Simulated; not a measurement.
# CuO6TeBa2, r2SCAN: a self-consistent calculation at fixed positions

Program: an electronic-structure code (development build), plane waves with its own PAW datasets. The cell is strained, with displaced atoms. It was generated, and needn't be a real material.

## Input

Lengths are in Å, energies in eV and positions fractional. Keys for the starting density, mixing and convergence are left out.

```yaml
crystal:
  lattice:
    - [-0.110308, 5.639002, 0.176553]
    - [5.77206, -0.110308, -0.079799]
    - [2.89256, 2.627871, -4.304966]
  atoms:
    - { symbol: Cu, position: [0.031849, 0.014676, 0.998774] }
    - { symbol: O, position: [0.221161, 0.26628, 0.999753] }
    - { symbol: O, position: [0.264834, 0.734779, 0.017606] }
    - { symbol: O, position: [0.763927, 0.727491, 0.991296] }
    - { symbol: O, position: [0.72854, 0.264112, 0.958653] }
    - { symbol: Te, position: [0.522174, 0.510602, 0.983549] }
    - { symbol: O, position: [0.292378, 0.293691, 0.401396] }
    - { symbol: O, position: [0.733613, 0.727657, 0.553869] }
    - { symbol: Ba, position: [0.757779, 0.260064, 0.501278] }
    - { symbol: Ba, position: [0.225522, 0.751561, 0.514525] }
kpoints:
  mp_grid: { grid: [4, 4, 4], shift: [0.5, 0.5, 0.0] }
magnetization:
  spin_polarized: false
scf:
  occupations: { method: fermi_dirac }
  lower_state_search: "off"
hamiltonian:
  pseudopotentials: { kind: paw }
  xc: r2scan
basis:
  ecutwfc: 500
```

## Result

- Free energy: -28969.4176 eV per cell, -2896.9418 eV per atom (its zero depends on the PAW datasets)
- Energy extrapolated to zero smearing: -28969.3674 eV per cell
- Valence electrons: 91
- k-points at the start of the run: 32
- Spin: not polarised

Electrons near each atom are the smooth valence density's integral over a sphere (radii in Å: Cu 1.40, O 0.95, Te 1.40, Ba 1.40). The spheres may overlap, only waves up to 11 Å⁻¹ are summed, and the values aren't ionic charges.

| Atom | Electrons |
|---|---|
| Cu 1 | 18.65 |
| O 2 | 5.74 |
| O 3 | 5.70 |
| O 4 | 5.81 |
| O 5 | 5.77 |
| Te 6 | 15.54 |
| O 7 | 5.80 |
| O 8 | 5.79 |
| Ba 9 | 7.38 |
| Ba 10 | 7.38 |

Long-wave Fourier components of the smooth valence density, as its integral over the cell times exp(-iG·r), in electrons:

| h k l | d, Å | Re | Im |
|---|---|---|---|
| 0 1 1 | 4.865 | 0.69 | -2.07 |
| 1 0 0 | 4.863 | 3.76 | -1.35 |
| 0 1 0 | 4.749 | -0.42 | -0.60 |
| 1 0 1 | 4.596 | -1.58 | -3.13 |
| 0 0 1 | 4.346 | 28.3 | 1.64 |
| 1 -1 0 | 4.105 | 26.9 | -3.58 |
| 1 1 1 | 3.955 | 26.1 | -5.35 |
| 1 -1 -1 | 3.084 | 22.1 | -0.53 |
| 1 1 0 | 2.963 | 20.9 | -5.07 |
| 1 -1 1 | 2.894 | 22.1 | -2.17 |
| 1 1 2 | 2.889 | 20.6 | -5.09 |
| 0 2 1 | 2.884 | 20.6 | -4.81 |
| 2 0 1 | 2.814 | 19.8 | -8.78 |
| 1 0 -1 | 2.643 | 11.6 | -2.03 |

This state isn't known to be the ground state.
